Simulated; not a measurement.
# Rb2I6Pt, r2SCAN: a self-consistent calculation at fixed positions

Program: an electronic-structure code (development build), plane waves with its own PAW datasets. The cell is strained, with displaced atoms. It was generated, and needn't be a real material.

## Input

Lengths are in Å, energies in eV and positions fractional. Keys for the starting density, mixing and convergence are left out.

```yaml
crystal:
  lattice:
    - [-0.089045, 5.60255, 5.490786]
    - [5.57371, -0.095072, 5.496813]
    - [5.573304, 5.60817, -0.094666]
  atoms:
    - { symbol: Rb, position: [0.209267, 0.233215, 0.237815] }
    - { symbol: Rb, position: [0.696956, 0.753815, 0.822884] }
    - { symbol: I, position: [0.25053, 0.220094, 0.776951] }
    - { symbol: I, position: [0.723888, 0.802631, 0.251859] }
    - { symbol: I, position: [0.720766, 0.261887, 0.271755] }
    - { symbol: I, position: [0.232054, 0.750147, 0.74415] }
    - { symbol: I, position: [0.257833, 0.801242, 0.247602] }
    - { symbol: I, position: [0.771531, 0.241495, 0.725803] }
    - { symbol: Pt, position: [0.0198, 0.996907, 0.972385] }
kpoints:
  mp_grid: { grid: [3, 3, 3], shift: [0.5, 0.5, 0.5] }
magnetization:
  spin_polarized: false
scf:
  occupations: { method: fermi_dirac }
  lower_state_search: "off"
hamiltonian:
  pseudopotentials: { kind: paw }
  xc: r2scan
basis:
  ecutwfc: 500
```

## Result

- Free energy: -64267.6704 eV per cell, -7140.8523 eV per atom (its zero depends on the PAW datasets)
- Energy extrapolated to zero smearing: -64267.6292 eV per cell
- Valence electrons: 138
- k-points at the start of the run: 14
- Spin: not polarised

Electrons near each atom are the smooth valence density's integral over a sphere (radii in Å: Rb 1.40, I 1.40, Pt 1.40). The spheres may overlap, only waves up to 11 Å⁻¹ are summed, and the values aren't ionic charges.

| Atom | Electrons |
|---|---|
| Rb 1 | 7.47 |
| Rb 2 | 7.45 |
| I 3 | 15.16 |
| I 4 | 15.08 |
| I 5 | 15.03 |
| I 6 | 15.07 |
| I 7 | 15.08 |
| I 8 | 15.05 |
| Pt 9 | 16.85 |

Long-wave Fourier components of the smooth valence density, as the integral over the cell of the density times exp(-iG·r), in electrons:

| h k l | d, Å | Re | Im |
|---|---|---|---|
| 0 0 1 | 6.509 | 17.2 | 1.65 |
| 0 1 0 | 6.508 | 29.0 | -0.94 |
| 1 0 0 | 6.499 | 13.0 | -2.55 |
| 1 1 1 | 6.363 | 5.71 | 0.93 |
| 1 0 1 | 5.652 | 30.2 | 2.15 |
| 0 1 1 | 5.617 | 29.4 | 1.45 |
| 1 1 0 | 5.540 | 30.1 | -9.57 |
| 1 -1 0 | 4.016 | -1.67 | -1.23 |
| 0 1 -1 | 3.993 | 0.87 | 5.63 |
| 1 0 -1 | 3.976 | -2.50 | -12.3 |
| 1 1 2 | 3.952 | -1.78 | -0.25 |
| 2 1 1 | 3.921 | -1.65 | 14.5 |
| 1 2 1 | 3.913 | -2.40 | -0.14 |
| 1 -1 1 | 3.427 | 19.4 | 0.57 |

This state isn't known to be the ground state.
